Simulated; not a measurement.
# Ga4O6, r2SCAN: a self-consistent calculation at fixed positions

Program: an electronic-structure code (development build), plane waves with its own PAW datasets. The cell matches entry 1538347 of the Crystallography Open Database, at 1.042 times its volume per atom.

## Input

Lengths are in Å, energies in eV and positions fractional. Keys for the starting density, mixing and convergence are left out.

```yaml
crystal:
  lattice:
    - [2.52594, 4.375054, 0.0]
    - [-2.52594, 4.375054, 0.0]
    - [-2.52594, 1.458348, 4.54002]
  atoms:
    - { symbol: Ga, position: [0.3554, 0.2892, 0.0662] }
    - { symbol: Ga, position: [0.1446, 0.7108, 0.4338] }
    - { symbol: Ga, position: [0.6446, 0.7108, 0.9338] }
    - { symbol: Ga, position: [0.8554, 0.2892, 0.5662] }
    - { symbol: O, position: [0.5549, 0.1951, 0.75] }
    - { symbol: O, position: [0.25, 0.8049, 0.75] }
    - { symbol: O, position: [0.9451, 0.5, 0.75] }
    - { symbol: O, position: [0.4451, 0.8049, 0.25] }
    - { symbol: O, position: [0.75, 0.1951, 0.25] }
    - { symbol: O, position: [0.0549, 0.5, 0.25] }
kpoints:
  mp_grid: { grid: [4, 5, 4], shift: [0.5, 0.0, 0.5] }
magnetization:
  spin_polarized: false
scf:
  occupations: { method: methfessel_paxton, width: 0.1634 }
  lower_state_search: "off"
hamiltonian:
  pseudopotentials: { kind: paw }
  xc: r2scan
basis:
  ecutwfc: 500
```

## Result

- Free energy: -18577.5525 eV per cell, -1857.7553 eV per atom (its zero depends on the PAW datasets)
- Energy extrapolated to zero smearing: -18577.5525 eV per cell
- Valence electrons: 88
- k-points at the start of the run: 40
- Spin: not polarised

Electrons near each atom are the smooth valence density's integral over a sphere (radii in Å: Ga 1.40, O 0.95). The spheres may overlap, only waves up to 11 Å⁻¹ are summed, and the values aren't ionic charges.

| Atom | Electrons |
|---|---|
| Ga 1 | 12.67 |
| Ga 2 | 12.67 |
| Ga 3 | 12.67 |
| Ga 4 | 12.67 |
| O 5 | 5.79 |
| O 6 | 5.79 |
| O 7 | 5.79 |
| O 8 | 5.79 |
| O 9 | 5.79 |
| O 10 | 5.79 |

Long-wave Fourier components of the smooth valence density, as its integral over the cell times exp(-iG·r), in electrons:

| h k l | d, Å | Re | Im |
|---|---|---|---|
| 0 1 0 | 3.681 | -12.8 | 0.00 |
| 1 1 1 | 3.681 | -12.8 | 0.00 |
| 1 0 -1 | 3.681 | -12.8 | 0.00 |
| 0 1 2 | 2.687 | -27.1 | 0.00 |
| 1 0 1 | 2.687 | -27.1 | 0.00 |
| 1 1 -1 | 2.687 | -27.1 | 0.00 |
| 1 2 1 | 2.526 | 21.2 | 0.00 |
| 2 1 0 | 2.526 | 21.2 | 0.00 |
| 1 -1 -1 | 2.526 | 21.2 | 0.00 |
| 0 0 2 | 2.270 | -0.73 | 0.00 |
| 1 2 0 | 2.207 | 17.5 | 0.00 |
| 1 2 2 | 2.207 | -17.5 | 0.00 |
| 2 1 1 | 2.207 | 17.5 | 0.00 |
| 1 -1 0 | 2.207 | -17.5 | 0.00 |

This state isn't known to be the ground state.
